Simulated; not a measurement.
# Bi4Cl4S4, r2SCAN: a self-consistent calculation at fixed positions

Program: an electronic-structure code (development build), plane waves with its own PAW datasets. The cell is a known structure type with other elements put in, at an estimated volume. It was generated, and needn't be a real material.

## Input

Lengths are in Å, energies in eV and positions fractional. Keys for the starting density, mixing and convergence are left out.

```yaml
crystal:
  lattice:
    - [7.840448, 0.0, 0.0]
    - [0.0, 9.406684, 0.0]
    - [0.0, 0.0, 3.836815]
  atoms:
    - { symbol: Bi, position: [0.13, 0.127, 0.25] }
    - { symbol: Bi, position: [0.87, 0.873, 0.75] }
    - { symbol: Bi, position: [0.63, 0.373, 0.25] }
    - { symbol: Bi, position: [0.37, 0.627, 0.75] }
    - { symbol: Cl, position: [0.48, 0.82, 0.25] }
    - { symbol: Cl, position: [0.52, 0.18, 0.75] }
    - { symbol: Cl, position: [0.98, 0.68, 0.25] }
    - { symbol: Cl, position: [0.02, 0.32, 0.75] }
    - { symbol: S, position: [0.825, 0.04, 0.25] }
    - { symbol: S, position: [0.175, 0.96, 0.75] }
    - { symbol: S, position: [0.325, 0.46, 0.25] }
    - { symbol: S, position: [0.675, 0.54, 0.75] }
kpoints:
  mp_grid: { grid: [3, 2, 5], shift: [0.5, 0.0, 0.0] }
magnetization:
  spin_polarized: false
scf:
  occupations: { method: fermi_dirac, width: 0.0114 }
  lower_state_search: "off"
hamiltonian:
  pseudopotentials: { kind: paw }
  xc: r2scan
basis:
  ecutwfc: 500
```

## Result

- Free energy: -57608.3466 eV per cell, -4800.6955 eV per atom (its zero depends on the PAW datasets)
- Energy extrapolated to zero smearing: -57608.3466 eV per cell
- Valence electrons: 112
- k-points at the start of the run: 12
- Spin: not polarised

Electrons near each atom are the smooth valence density's integral over a sphere (radii in Å: Bi 1.40, Cl 1.28, S 1.32). The spheres may overlap, only waves up to 11 Å⁻¹ are summed, and the values aren't ionic charges.

| Atom | Electrons |
|---|---|
| Bi 1 | 12.82 |
| Bi 2 | 12.82 |
| Bi 3 | 12.82 |
| Bi 4 | 12.82 |
| Cl 5 | 6.24 |
| Cl 6 | 6.24 |
| Cl 7 | 6.24 |
| Cl 8 | 6.24 |
| S 9 | 5.52 |
| S 10 | 5.52 |
| S 11 | 5.52 |
| S 12 | 5.52 |

Long-wave Fourier components of the smooth valence density, as its integral over the cell times exp(-iG·r), in electrons:

| h k l | d, Å | Re | Im |
|---|---|---|---|
| 1 1 0 | 6.023 | 22.1 | 0.00 |
| 1 -1 0 | 6.023 | 22.1 | 0.00 |
| 0 2 0 | 4.703 | 0.32 | 0.00 |
| 1 2 0 | 4.033 | -20.8 | 0.00 |
| 1 -2 0 | 4.033 | 20.8 | 0.00 |
| 2 0 0 | 3.920 | 7.12 | 0.00 |
| 2 1 0 | 3.619 | -27.8 | 0.00 |
| 2 -1 0 | 3.619 | 27.8 | 0.00 |
| 0 1 1 | 3.553 | -13.9 | 0.00 |
| 0 1 -1 | 3.553 | 13.9 | 0.00 |
| 1 1 1 | 3.236 | -7.68 | 0.00 |
| 1 1 -1 | 3.236 | 7.68 | 0.00 |
| 1 -1 1 | 3.236 | -7.68 | 0.00 |
| 1 -1 -1 | 3.236 | 7.68 | 0.00 |

This state isn't known to be the ground state.
